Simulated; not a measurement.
# Ag8Se4, r2SCAN: a self-consistent calculation at fixed positions

Program: an electronic-structure code (development build), plane waves with its own PAW datasets. The cell is strained, with displaced atoms. It was generated, and needn't be a real material.

## Input

Lengths are in Å, energies in eV and positions fractional. Keys for the starting density, mixing and convergence are left out.

```yaml
crystal:
  lattice:
    - [4.142735, -0.046758, 0.13455]
    - [-0.076243, 7.122196, -0.093412]
    - [0.24124, -0.102714, 7.433312]
  atoms:
    - { symbol: Ag, position: [0.852208, 0.114808, 0.450333] }
    - { symbol: Ag, position: [0.649987, 0.886993, 0.952678] }
    - { symbol: Ag, position: [0.355421, 0.384572, 0.548862] }
    - { symbol: Ag, position: [0.144904, 0.613216, 0.05367] }
    - { symbol: Ag, position: [0.478996, 0.771355, 0.365944] }
    - { symbol: Ag, position: [0.025149, 0.225709, 0.860235] }
    - { symbol: Ag, position: [0.982501, 0.725167, 0.642185] }
    - { symbol: Ag, position: [0.547676, 0.277915, 0.136513] }
    - { symbol: Se, position: [0.108945, 0.000243, 0.158644] }
    - { symbol: Se, position: [0.395273, 0.006056, 0.653741] }
    - { symbol: Se, position: [0.615366, 0.499529, 0.845688] }
    - { symbol: Se, position: [0.889783, 0.498464, 0.34769] }
kpoints:
  mp_grid: { grid: [4, 3, 3], shift: [0.0, 0.5, 0.0] }
magnetization:
  spin_polarized: false
scf:
  occupations: { method: fermi_dirac, width: 0.0544 }
  lower_state_search: "off"
hamiltonian:
  pseudopotentials: { kind: paw }
  xc: r2scan
basis:
  ecutwfc: 500
```

## Result

- Free energy: -82744.7092 eV per cell, -6895.3924 eV per atom (its zero depends on the PAW datasets)
- Energy extrapolated to zero smearing: -82744.7055 eV per cell
- Valence electrons: 216
- k-points at the start of the run: 19
- Spin: not polarised

Electrons near each atom are the smooth valence density's integral over a sphere (radii in Å: Ag 1.40, Se 1.40). The spheres may overlap, only waves up to 11 Å⁻¹ are summed, and the values aren't ionic charges.

| Atom | Electrons |
|---|---|
| Ag 1 | 18.20 |
| Ag 2 | 18.11 |
| Ag 3 | 18.14 |
| Ag 4 | 18.16 |
| Ag 5 | 18.07 |
| Ag 6 | 18.11 |
| Ag 7 | 18.12 |
| Ag 8 | 18.10 |
| Se 9 | 15.19 |
| Se 10 | 15.22 |
| Se 11 | 15.21 |
| Se 12 | 15.22 |

Long-wave Fourier components of the smooth valence density, as the integral over the cell of the density times exp(-iG·r), in electrons:

| h k l | d, Å | Re | Im |
|---|---|---|---|
| 0 0 1 | 7.420 | -0.62 | -0.09 |
| 0 1 0 | 7.119 | -0.71 | -1.00 |
| 0 1 -1 | 5.205 | -0.67 | -0.93 |
| 0 1 1 | 5.072 | 0.28 | -0.18 |
| 1 0 0 | 4.136 | 0.73 | 2.97 |
| 1 0 1 | 3.716 | 2.59 | 3.11 |
| 0 0 2 | 3.710 | 19.2 | -0.33 |
| 1 -1 0 | 3.608 | -1.99 | 1.51 |
| 0 2 0 | 3.559 | 2.18 | -0.62 |
| 1 1 0 | 3.544 | 1.92 | 1.88 |
| 1 0 -1 | 3.517 | -0.31 | 0.92 |
| 1 -1 1 | 3.337 | 2.09 | 14.9 |
| 0 1 -2 | 3.325 | -0.12 | 10.8 |
| 0 1 2 | 3.256 | -0.09 | -11.0 |

This state isn't known to be the ground state.
